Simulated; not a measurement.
# Os2Sb4, a composed functional: a self-consistent calculation at fixed positions

Program: an electronic-structure code (development build), plane waves with its own PAW datasets. The cell is strained, with displaced atoms. It was generated, and needn't be a real material.

## Input

Lengths are in Å, energies in eV and positions fractional. Keys for the starting density, mixing and convergence are left out.

```yaml
crystal:
  lattice:
    - [5.804171, -0.058816, -0.215769]
    - [-0.066324, 6.600887, 0.008265]
    - [-0.116436, 0.003955, 3.076432]
  atoms:
    - { symbol: Os, position: [0.994105, 0.96954, 0.974793] }
    - { symbol: Os, position: [0.49331, 0.529816, 0.497636] }
    - { symbol: Sb, position: [0.223889, 0.379565, 0.012577] }
    - { symbol: Sb, position: [0.797543, 0.635177, 0.00325] }
    - { symbol: Sb, position: [0.666962, 0.130996, 0.505261] }
    - { symbol: Sb, position: [0.316922, 0.871602, 0.509653] }
kpoints:
  mp_grid: { grid: [3, 3, 6], shift: [0.0, 0.5, 0.0] }
magnetization:
  spin_polarized: false
scf:
  occupations: { method: fermi_dirac }
  lower_state_search: "off"
hamiltonian:
  pseudopotentials: { kind: paw }
  xc: { exchange: r2scan, correlation: pbe }
basis:
  ecutwfc: 500
```

## Result

- Free energy: -48783.1062 eV per cell, -8130.5177 eV per atom (its zero depends on the PAW datasets)
- Energy extrapolated to zero smearing: -48783.0971 eV per cell
- Valence electrons: 92
- k-points at the start of the run: 28
- Spin: not polarised

Electrons near each atom are the smooth valence density's integral over a sphere (radii in Å: Os 1.40, Sb 1.40). The spheres may overlap, only waves up to 11 Å⁻¹ are summed, and the values aren't ionic charges.

| Atom | Electrons |
|---|---|
| Os 1 | 15.21 |
| Os 2 | 15.69 |
| Sb 3 | 13.55 |
| Sb 4 | 13.64 |
| Sb 5 | 13.35 |
| Sb 6 | 13.60 |

Long-wave Fourier components of the smooth valence density, as its integral over the cell times exp(-iG·r), in electrons:

| h k l | d, Å | Re | Im |
|---|---|---|---|
| 0 1 0 | 6.600 | -0.24 | 6.06 |
| 1 0 0 | 5.791 | -5.61 | -1.06 |
| 1 -1 0 | 4.397 | 14.5 | -0.63 |
| 1 1 0 | 4.310 | 12.1 | 3.50 |
| 0 2 0 | 3.300 | 16.8 | 0.18 |
| 0 0 1 | 3.070 | -0.17 | 1.31 |
| 2 0 0 | 2.896 | -7.73 | 2.45 |
| 1 -2 0 | 2.892 | -31.4 | -8.05 |
| 1 2 0 | 2.843 | 31.2 | 4.33 |
| 1 0 -1 | 2.801 | 29.0 | -0.17 |
| 0 1 1 | 2.785 | -7.14 | 3.24 |
| 0 1 -1 | 2.782 | -5.70 | -1.92 |
| 2 -1 0 | 2.671 | 18.2 | -4.12 |
| 2 1 0 | 2.632 | -11.3 | 0.54 |

This state isn't known to be the ground state.
